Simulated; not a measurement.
# N10Ta6, PBEsol: a self-consistent calculation at fixed positions

Program: an electronic-structure code (development build), plane waves with its own PAW datasets. The cell matches entry 1528098 of the Crystallography Open Database, at 1.044 times its volume per atom.

## Input

Lengths are in Å, energies in eV and positions fractional. Keys for the starting density, mixing and convergence are left out.

```yaml
crystal:
  lattice:
    - [1.97489388, 5.20686122, 0.0]
    - [1.97489388, -5.20686122, 0.0]
    - [0.0, 0.0, -10.41372244]
  atoms:
    - { symbol: "N", position: [0.7627, 0.2373, 0.75] }
    - { symbol: "N", position: [0.2373, 0.7627, 0.25] }
    - { symbol: "N", position: [0.047, 0.953, 0.8812] }
    - { symbol: "N", position: [0.953, 0.047, 0.3812] }
    - { symbol: "N", position: [0.953, 0.047, 0.1188] }
    - { symbol: "N", position: [0.047, 0.953, 0.6188] }
    - { symbol: "N", position: [0.3097, 0.6903, 0.9268] }
    - { symbol: "N", position: [0.6903, 0.3097, 0.4268] }
    - { symbol: "N", position: [0.6903, 0.3097, 0.0732] }
    - { symbol: "N", position: [0.3097, 0.6903, 0.5732] }
    - { symbol: Ta, position: [0.13429, 0.86571, 0.4399] }
    - { symbol: Ta, position: [0.86571, 0.13429, 0.9399] }
    - { symbol: Ta, position: [0.86571, 0.13429, 0.5601] }
    - { symbol: Ta, position: [0.13429, 0.86571, 0.0601] }
    - { symbol: Ta, position: [0.29757, 0.70243, 0.75] }
    - { symbol: Ta, position: [0.70243, 0.29757, 0.25] }
kpoints:
  mp_grid: { grid: [5, 5, 2], shift: [0.5, 0.5, 0.5] }
magnetization:
  spin_polarized: false
scf:
  occupations: { method: fermi_dirac }
  lower_state_search: "off"
hamiltonian:
  pseudopotentials: { kind: paw }
  xc: pbesol
basis:
  ecutwfc: 420
```

## Result

- Free energy: -62629.6938 eV per cell, -3914.3559 eV per atom (its zero depends on the PAW datasets)
- Energy extrapolated to zero smearing: -62629.6314 eV per cell
- Valence electrons: 128
- k-points at the start of the run: 9
- Spin: not polarised

Electrons near each atom are the smooth valence density's integral over a sphere (radii in Å: N 1.02, Ta 1.40). The spheres may overlap, only waves up to 11 Å⁻¹ are summed, and the values aren't ionic charges.

| Atom | Electrons |
|---|---|
| N 1 | 5.03 |
| N 2 | 5.03 |
| N 3 | 4.76 |
| N 4 | 4.76 |
| N 5 | 4.76 |
| N 6 | 4.76 |
| N 7 | 5.24 |
| N 8 | 5.24 |
| N 9 | 5.24 |
| N 10 | 5.24 |
| Ta 11 | 11.73 |
| Ta 12 | 11.73 |
| Ta 13 | 11.73 |
| Ta 14 | 11.73 |
| Ta 15 | 12.26 |
| Ta 16 | 12.26 |

Long-wave Fourier components of the smooth valence density, as its integral over the cell times exp(-iG·r), in electrons:

| h k l | d, Å | Re | Im |
|---|---|---|---|
| 1 -1 0 | 5.207 | -27.8 | 0.00 |
| 0 0 2 | 5.207 | 12.3 | 0.00 |
| 1 -1 1 | 4.657 | -24.2 | 0.00 |
| 1 -1 -1 | 4.657 | 24.2 | 0.00 |
| 0 1 0 | 3.693 | 26.4 | 0.00 |
| 1 0 0 | 3.693 | 26.4 | 0.00 |
| 1 -1 2 | 3.682 | 12.3 | 0.00 |
| 1 -1 -2 | 3.682 | 12.3 | 0.00 |
| 0 1 1 | 3.481 | -7.71 | 0.00 |
| 0 1 -1 | 3.481 | 7.71 | 0.00 |
| 1 0 1 | 3.481 | 7.71 | 0.00 |
| 1 0 -1 | 3.481 | -7.71 | 0.00 |
| 0 1 2 | 3.012 | 13.8 | 0.00 |
| 0 1 -2 | 3.012 | 13.8 | 0.00 |

This state isn't known to be the ground state.
